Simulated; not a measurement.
# Rh4Pb2Mn2, LDA with spin-orbit coupling: a self-consistent calculation at fixed positions

Program: an electronic-structure code (development build), plane waves with its own PAW datasets. The cell is strained, with displaced atoms. It was generated, and needn't be a real material.

## Input

Lengths are in Å, energies in eV and positions fractional. Keys for the starting density, mixing and convergence are left out.

```yaml
crystal:
  lattice:
    - [-3.117787, 0.005289, 3.131556]
    - [3.197438, -0.031561, 3.211208]
    - [-0.03685, 6.156715, -0.026273]
  atoms:
    - { symbol: Rh, position: [0.991588, 0.502107, 0.243872] }
    - { symbol: Rh, position: [0.493801, 0.009585, 0.745232] }
    - { symbol: Rh, position: [0.994135, 0.49631, 0.761206] }
    - { symbol: Rh, position: [0.50563, 0.996868, 0.253448] }
    - { symbol: Pb, position: [0.997621, 0.000915, 0.497346] }
    - { symbol: Pb, position: [0.488395, 0.498989, 0.995446] }
    - { symbol: Mn, position: [0.988969, 0.007604, 0.008464] }
    - { symbol: Mn, position: [0.496693, 0.495307, 0.502973] }
kpoints:
  mp_grid: { grid: [4, 4, 3], shift: [0.5, 0.5, 0.0] }
magnetization:
  noncollinear: true
  spin_orbit: true
scf:
  occupations: { method: gaussian, width: 0.0102 }
hamiltonian:
  pseudopotentials: { kind: paw_fr }
  xc: lda
basis:
  ecutwfc: 420
```

## Result

- Free energy: -56079.0459 eV per cell, -7009.8807 eV per atom (its zero depends on the PAW datasets)
- Energy extrapolated to zero smearing: -56079.0446 eV per cell
- Valence electrons: 126
- k-points at the start of the run: 24
- Spin: spinor wavefunctions, with every site's spin moment under 0.01 μB

Electrons near each atom are the smooth valence density's integral over a sphere (radii in Å: Rh 1.40, Pb 1.40, Mn 1.40). The spheres may overlap, only waves up to 11 Å⁻¹ are summed, and the values aren't ionic charges.

| Atom | Electrons |
|---|---|
| Rh 1 | 16.35 |
| Rh 2 | 16.35 |
| Rh 3 | 16.36 |
| Rh 4 | 16.36 |
| Pb 5 | 12.41 |
| Pb 6 | 12.44 |
| Mn 7 | 14.48 |
| Mn 8 | 14.44 |

Long-wave Fourier components of the smooth valence density, as its integral over the cell times exp(-iG·r), in electrons:

| h k l | d, Å | Re | Im |
|---|---|---|---|
| 0 0 1 | 6.156 | 0.85 | -0.35 |
| 0 1 0 | 4.531 | -0.03 | -1.80 |
| 1 0 0 | 4.419 | -0.01 | 1.19 |
| 0 1 -1 | 3.674 | 1.75 | 1.02 |
| 0 1 1 | 3.625 | 4.65 | -1.44 |
| 1 0 1 | 3.594 | 8.42 | -0.91 |
| 1 0 -1 | 3.586 | 6.07 | 1.55 |
| 1 1 0 | 3.171 | -7.48 | 0.78 |
| 1 -1 0 | 3.157 | -7.44 | 0.47 |
| 0 0 2 | 3.078 | -7.22 | -0.31 |
| 1 1 -1 | 2.828 | -0.75 | 0.37 |
| 1 -1 1 | 2.822 | 0.41 | 1.34 |
| 1 1 1 | 2.809 | -0.47 | -0.10 |
| 1 -1 -1 | 2.796 | -1.76 | 1.78 |

A later search on this cell and these settings reached a lower state, so the state above isn't the ground state.
